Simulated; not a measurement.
# Cl6Y2, PBE: a self-consistent calculation at fixed positions

Program: an electronic-structure code (development build), plane waves with its own PAW datasets. The cell is a known structure type with other elements put in, then strained and with its atoms displaced. It was generated, and needn't be a real material.

## Input

Lengths are in Å, energies in eV and positions fractional. Keys for the starting density, mixing and convergence are left out.

```yaml
crystal:
  lattice:
    - [6.617685, -0.013398, 0.021161]
    - [-3.320445, 5.739377, -0.041947]
    - [-3.293037, 1.883919, 6.18485]
  atoms:
    - { symbol: Cl, position: [0.083662, 0.582105, 0.277299] }
    - { symbol: Cl, position: [0.445551, 0.242739, 0.294909] }
    - { symbol: Cl, position: [0.812058, 0.963956, 0.253285] }
    - { symbol: Cl, position: [0.946334, 0.395471, 0.76515] }
    - { symbol: Cl, position: [0.591355, 0.763907, 0.733554] }
    - { symbol: Cl, position: [0.231232, 0.055869, 0.753316] }
    - { symbol: "Y", position: [0.147231, 0.849767, 0.492035] }
    - { symbol: "Y", position: [0.827142, 0.143704, 0.524882] }
kpoints:
  mp_grid: { grid: [4, 4, 3], shift: [0.5, 0.0, 0.0] }
magnetization:
  spin_polarized: false
scf:
  occupations: { method: fermi_dirac }
  lower_state_search: "off"
hamiltonian:
  pseudopotentials: { kind: paw }
  xc: pbe
basis:
  ecutwfc: 420
```

## Result

- Free energy: -14191.9848 eV per cell, -1773.9981 eV per atom (its zero depends on the PAW datasets)
- Energy extrapolated to zero smearing: -14191.9848 eV per cell
- Valence electrons: 64
- k-points at the start of the run: 24
- Spin: not polarised

Electrons near each atom are the smooth valence density's integral over a sphere (radii in Å: Cl 1.28, Y 1.40). The spheres may overlap, only waves up to 11 Å⁻¹ are summed, and the values aren't ionic charges.

| Atom | Electrons |
|---|---|
| Cl 1 | 6.24 |
| Cl 2 | 6.28 |
| Cl 3 | 6.33 |
| Cl 4 | 6.25 |
| Cl 5 | 6.28 |
| Cl 6 | 6.28 |
| Y 7 | 8.96 |
| Y 8 | 8.97 |

Long-wave Fourier components of the smooth valence density, as its integral over the cell times exp(-iG·r), in electrons:

| h k l | d, Å | Re | Im |
|---|---|---|---|
| 0 0 1 | 6.205 | -20.1 | 1.22 |
| 0 1 0 | 5.495 | 12.1 | -1.18 |
| 1 -1 -1 | 5.470 | 9.27 | 1.17 |
| 1 0 0 | 5.469 | 11.8 | 0.49 |
| 1 -1 0 | 4.911 | -6.33 | 0.62 |
| 1 0 -1 | 4.874 | -6.45 | 0.30 |
| 0 1 1 | 4.857 | -9.26 | 0.87 |
| 0 1 -1 | 3.633 | -7.21 | -0.87 |
| 1 0 1 | 3.611 | -5.57 | -0.20 |
| 1 -1 -2 | 3.596 | -8.73 | -0.61 |
| 1 -2 -1 | 3.315 | -3.65 | 1.57 |
| 2 -1 -1 | 3.309 | -0.19 | 4.07 |
| 1 1 0 | 3.304 | 3.05 | 1.87 |
| 1 -1 1 | 3.140 | 1.04 | 0.97 |

This state isn't known to be the ground state.
